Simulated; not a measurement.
# I2Cu2Pt8, r2SCAN: a self-consistent calculation at fixed positions

Program: an electronic-structure code (development build), plane waves with its own PAW datasets. The cell is a known structure type with other elements put in, at an estimated volume. It was generated, and needn't be a real material.

## Input

Lengths are in Å, energies in eV and positions fractional. Keys for the starting density, mixing and convergence are left out.

```yaml
crystal:
  lattice:
    - [5.719072, 0.0, 0.0]
    - [0.019202, 6.876208, 0.0]
    - [0.350032, -0.055692, 6.260558]
  atoms:
    - { symbol: I, position: [0.0, 0.1867, 0.25] }
    - { symbol: I, position: [0.0, 0.8133, 0.75] }
    - { symbol: Cu, position: [0.5, 0.6701, 0.25] }
    - { symbol: Cu, position: [0.5, 0.3299, 0.75] }
    - { symbol: Pt, position: [0.253, 0.397, 0.3852] }
    - { symbol: Pt, position: [0.747, 0.397, 0.1148] }
    - { symbol: Pt, position: [0.747, 0.603, 0.6148] }
    - { symbol: Pt, position: [0.253, 0.603, 0.8852] }
    - { symbol: Pt, position: [0.226, 0.897, 0.4263] }
    - { symbol: Pt, position: [0.774, 0.897, 0.0737] }
    - { symbol: Pt, position: [0.774, 0.103, 0.5737] }
    - { symbol: Pt, position: [0.226, 0.103, 0.9263] }
kpoints:
  mp_grid: { grid: [3, 3, 3], shift: [0.0, 0.5, 0.5] }
magnetization:
  spin_polarized: false
scf:
  occupations: { method: fermi_dirac }
  lower_state_search: "off"
hamiltonian:
  pseudopotentials: { kind: paw }
  xc: r2scan
basis:
  ecutwfc: 500
```

## Result

- Free energy: -128598.0894 eV per cell, -10716.5075 eV per atom (its zero depends on the PAW datasets)
- Energy extrapolated to zero smearing: -128597.9732 eV per cell
- Valence electrons: 216
- k-points at the start of the run: 14
- Spin: not polarised

Electrons near each atom are the smooth valence density's integral over a sphere (radii in Å: I 1.40, Cu 1.40, Pt 1.40). The spheres may overlap, only waves up to 11 Å⁻¹ are summed, and the values aren't ionic charges.

| Atom | Electrons |
|---|---|
| I 1 | 16.06 |
| I 2 | 16.06 |
| Cu 3 | 18.79 |
| Cu 4 | 18.79 |
| Pt 5 | 17.10 |
| Pt 6 | 17.10 |
| Pt 7 | 17.10 |
| Pt 8 | 17.10 |
| Pt 9 | 17.03 |
| Pt 10 | 17.03 |
| Pt 11 | 17.03 |
| Pt 12 | 17.03 |

Long-wave Fourier components of the smooth valence density, as its integral over the cell times exp(-iG·r), in electrons:

| h k l | d, Å | Re | Im |
|---|---|---|---|
| 0 1 0 | 6.876 | -5.67 | 0.00 |
| 1 0 0 | 5.710 | 1.70 | 0.00 |
| 0 1 -1 | 4.650 | 2.23 | 0.00 |
| 0 1 1 | 4.609 | -2.17 | 0.00 |
| 1 1 0 | 4.400 | 33.3 | 0.00 |
| 1 -1 0 | 4.386 | 33.3 | 0.00 |
| 1 -1 1 | 3.677 | 50.4 | 0.00 |
| 1 1 1 | 3.665 | -50.4 | 0.00 |
| 1 1 -1 | 3.538 | 41.5 | 0.00 |
| 1 -1 -1 | 3.513 | -41.4 | 0.00 |
| 0 2 0 | 3.438 | -5.78 | 0.00 |
| 0 0 2 | 3.130 | -17.5 | 0.00 |
| 0 2 -1 | 3.025 | -7.74 | 0.00 |
| 0 2 1 | 3.002 | 7.60 | 0.00 |

This state isn't known to be the ground state.
